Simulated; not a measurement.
# Fe4K2, a composed functional: a self-consistent calculation at fixed positions

Program: an electronic-structure code (development build), plane waves with its own PAW datasets. The cell is a known structure type with other elements put in, then strained and with its atoms displaced. It was generated, and needn't be a real material.

## Input

Lengths are in Å, energies in eV and positions fractional. Keys for the starting density, mixing and convergence are left out.

```yaml
crystal:
  lattice:
    - [0.082645, 3.702989, 3.87856]
    - [3.914647, 0.016999, 3.944207]
    - [3.859615, 3.713604, 0.072031]
  atoms:
    - { symbol: Fe, position: [0.655596, 0.608095, 0.640376] }
    - { symbol: Fe, position: [0.089808, 0.643903, 0.636263] }
    - { symbol: Fe, position: [0.622386, 0.605014, 0.168806] }
    - { symbol: Fe, position: [0.595106, 0.159677, 0.604921] }
    - { symbol: K, position: [0.013279, 0.003408, 0.003174] }
    - { symbol: K, position: [0.240369, 0.268068, 0.260997] }
kpoints:
  mp_grid: { grid: [4, 4, 4], shift: [0.5, 0.0, 0.0] }
magnetization:
  spin_polarized: false
scf:
  occupations: { method: cold, width: 0.0106 }
  lower_state_search: "off"
hamiltonian:
  pseudopotentials: { kind: paw }
  xc:
    exchange: { pbe: { weight: 1.0, kappa: 0.464, mu: 0.2371 } }
    correlation: { pbe: { weight: 1.0, beta: 0.0743 } }
basis:
  ecutwfc: 420
```

## Result

- Free energy: -20974.4744 eV per cell, -3495.7457 eV per atom (its zero depends on the PAW datasets)
- Energy extrapolated to zero smearing: -20974.4743 eV per cell
- Valence electrons: 82
- k-points at the start of the run: 32
- Spin: not polarised

Electrons near each atom are the smooth valence density's integral over a sphere (radii in Å: Fe 1.40, K 1.40). The spheres may overlap, only waves up to 11 Å⁻¹ are summed, and the values aren't ionic charges.

| Atom | Electrons |
|---|---|
| Fe 1 | 15.39 |
| Fe 2 | 15.43 |
| Fe 3 | 15.44 |
| Fe 4 | 15.42 |
| K 5 | 8.02 |
| K 6 | 8.03 |

Long-wave Fourier components of the smooth valence density, as its integral over the cell times exp(-iG·r), in electrons:

| h k l | d, Å | Re | Im |
|---|---|---|---|
| 1 1 1 | 4.457 | -10.1 | -15.1 |
| 0 1 0 | 4.430 | -16.5 | 9.28 |
| 0 0 1 | 4.350 | -15.4 | 10.4 |
| 1 0 0 | 4.334 | -9.97 | 13.8 |
| 1 1 0 | 3.873 | -0.23 | -0.20 |
| 0 1 1 | 3.844 | 0.89 | 0.87 |
| 1 0 1 | 3.700 | 1.64 | 0.01 |
| 1 2 1 | 2.778 | 9.28 | -0.49 |
| 1 0 -1 | 2.681 | 9.86 | -6.28 |
| 2 1 1 | 2.677 | 9.45 | 1.73 |
| 1 1 2 | 2.675 | 9.88 | 7.64 |
| 0 1 -1 | 2.673 | 10.2 | 0.86 |
| 1 -1 0 | 2.656 | 9.78 | -11.5 |
| 2 2 1 | 2.350 | 15.8 | -18.5 |

This state isn't known to be the ground state.
